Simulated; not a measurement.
# C6Sc2Al6, a composed functional: a self-consistent calculation at fixed positions

Program: an electronic-structure code (development build), plane waves with its own PAW datasets. The cell is a known structure type with other elements put in, at an estimated volume, with no exact symmetry. It was generated, and needn't be a real material.

## Input

Lengths are in Å, energies in eV and positions fractional. Keys for the starting density, mixing and convergence are left out.

```yaml
crystal:
  lattice:
    - [3.32717745, -0.00193108, -0.00288167]
    - [-1.66526123, 2.87883391, 0.00239143]
    - [-0.01441037, 0.00548833, 16.62821775]
  atoms:
    - { symbol: C, position: [0.320534, 0.655039, 0.24974] }
    - { symbol: C, position: [0.646494, 0.342739, 0.74816] }
    - { symbol: C, position: [0.311782, 0.652089, 0.58881] }
    - { symbol: C, position: [0.653689, 0.331594, 0.08856] }
    - { symbol: C, position: [0.358926, 0.68733, 0.915152] }
    - { symbol: C, position: [0.661173, 0.365667, 0.415493] }
    - { symbol: Sc, position: [0.041959, 0.021655, 0.99665] }
    - { symbol: Sc, position: [0.989429, 0.963298, 0.495998] }
    - { symbol: Al, position: [0.372237, 0.696685, 0.130641] }
    - { symbol: Al, position: [0.65268, 0.34989, 0.632528] }
    - { symbol: Al, position: [0.297259, 0.638339, 0.375888] }
    - { symbol: Al, position: [0.654467, 0.354555, 0.876486] }
    - { symbol: Al, position: [0.329926, 0.651065, 0.753544] }
    - { symbol: Al, position: [0.667816, 0.336683, 0.247348] }
kpoints:
  mp_grid: { grid: [6, 6, 1], shift: [0.0, 0.0, 0.5] }
magnetization:
  spin_polarized: false
scf:
  occupations: { method: fermi_dirac }
  lower_state_search: "off"
hamiltonian:
  pseudopotentials: { kind: paw }
  xc: { exchange: rpbe, correlation: lda }
basis:
  ecutwfc: 420
```

## Result

- Free energy: -9193.4188 eV per cell, -656.6728 eV per atom (its zero depends on the PAW datasets)
- Energy extrapolated to zero smearing: -9193.4096 eV per cell
- Valence electrons: 64
- k-points at the start of the run: 20
- Spin: not polarised

Electrons near each atom are the smooth valence density's integral over a sphere (radii in Å: C 1.06, Sc 1.40, Al 1.40). The spheres may overlap, only waves up to 11 Å⁻¹ are summed, and the values aren't ionic charges.

| Atom | Electrons |
|---|---|
| C 1 | 4.26 |
| C 2 | 4.28 |
| C 3 | 3.94 |
| C 4 | 3.97 |
| C 5 | 4.04 |
| C 6 | 4.05 |
| Sc 7 | 9.86 |
| Sc 8 | 9.87 |
| Al 9 | 3.01 |
| Al 10 | 3.01 |
| Al 11 | 2.95 |
| Al 12 | 2.96 |
| Al 13 | 3.10 |
| Al 14 | 3.08 |

Long-wave Fourier components of the smooth valence density, as its integral over the cell times exp(-iG·r), in electrons:

| h k l | d, Å | Re | Im |
|---|---|---|---|
| 0 0 1 | 16.628 | 0.09 | -0.02 |
| 0 0 2 | 8.314 | 14.3 | 0.62 |
| 0 0 3 | 5.543 | -0.05 | -0.14 |
| 0 0 4 | 4.157 | 12.7 | 2.44 |
| 0 0 5 | 3.326 | -0.02 | -0.21 |
| 1 -1 0 | 2.882 | 4.67 | -2.45 |
| 1 0 0 | 2.879 | 2.81 | -1.56 |
| 0 1 0 | 2.878 | 2.52 | 0.89 |
| 1 -1 -1 | 2.841 | -0.47 | 0.33 |
| 1 -1 1 | 2.839 | 0.20 | 0.73 |
| 1 0 -1 | 2.837 | -0.72 | -1.34 |
| 1 0 1 | 2.836 | -1.17 | -2.16 |
| 0 1 1 | 2.836 | 1.25 | -2.02 |
| 0 1 -1 | 2.835 | 0.72 | -2.28 |

This state isn't known to be the ground state.
